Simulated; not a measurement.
# Te4Sb2Ag2, PBEsol with spin-orbit coupling: a self-consistent calculation at fixed positions

Program: an electronic-structure code (development build), plane waves with its own PAW datasets. The cell is strained, with displaced atoms. It was generated, and needn't be a real material.

## Input

Lengths are in Å, energies in eV and positions fractional. Keys for the starting density, mixing and convergence are left out.

```yaml
crystal:
  lattice:
    - [4.365457, -0.044044, -6.070413]
    - [0.001012, 4.357093, 0.031859]
    - [4.397903, 0.046068, 6.093356]
  atoms:
    - { symbol: Te, position: [0.001412, 0.996377, 0.007396] }
    - { symbol: Te, position: [0.503202, 0.996588, 0.498767] }
    - { symbol: Te, position: [0.998262, 0.504144, 0.496102] }
    - { symbol: Te, position: [0.49845, 0.502308, 0.002717] }
    - { symbol: Sb, position: [0.245756, 0.008641, 0.751024] }
    - { symbol: Sb, position: [0.754881, 0.991109, 0.255856] }
    - { symbol: Ag, position: [0.247023, 0.500065, 0.251027] }
    - { symbol: Ag, position: [0.753657, 0.490453, 0.754478] }
kpoints:
  mp_grid: { grid: [3, 4, 3], shift: [0.5, 0.0, 0.5] }
magnetization:
  noncollinear: true
  spin_orbit: true
scf:
  occupations: { method: fermi_dirac }
hamiltonian:
  pseudopotentials: { kind: paw_fr }
  xc: pbesol
basis:
  ecutwfc: 420
```

## Result

- Free energy: -55486.7855 eV per cell, -6935.8482 eV per atom (its zero depends on the PAW datasets)
- Energy extrapolated to zero smearing: -55486.7167 eV per cell
- Valence electrons: 132
- k-points at the start of the run: 19
- Spin: spinor wavefunctions, with every site's spin moment under 0.01 μB

Electrons near each atom are the smooth valence density's integral over a sphere (radii in Å: Te 1.40, Sb 1.40, Ag 1.40). The spheres may overlap, only waves up to 11 Å⁻¹ are summed, and the values aren't ionic charges.

| Atom | Electrons |
|---|---|
| Te 1 | 14.02 |
| Te 2 | 14.00 |
| Te 3 | 14.04 |
| Te 4 | 14.02 |
| Sb 5 | 12.94 |
| Sb 6 | 12.97 |
| Ag 7 | 17.89 |
| Ag 8 | 17.87 |

Long-wave Fourier components of the smooth valence density, as the integral over the cell of the density times exp(-iG·r), in electrons:

| h k l | d, Å | Re | Im |
|---|---|---|---|
| 0 0 1 | 7.128 | -0.03 | -1.36 |
| 1 0 0 | 7.092 | 1.48 | 0.17 |
| 1 0 -1 | 6.081 | 8.50 | -0.03 |
| 1 0 1 | 4.382 | -8.37 | -1.09 |
| 0 1 0 | 4.357 | -8.35 | 0.12 |
| 0 1 1 | 3.732 | 1.38 | -0.27 |
| 1 -1 0 | 3.726 | 0.25 | 0.01 |
| 0 1 -1 | 3.703 | -2.64 | -0.06 |
| 1 1 0 | 3.699 | -0.27 | 0.26 |
| 1 0 -2 | 3.687 | 0.03 | 0.41 |
| 2 0 -1 | 3.672 | 0.03 | 1.26 |
| 1 -1 -1 | 3.567 | -5.25 | 0.24 |
| 0 0 2 | 3.564 | -5.33 | 1.17 |
| 2 0 0 | 3.546 | -5.29 | 0.02 |

This state isn't known to be the ground state.
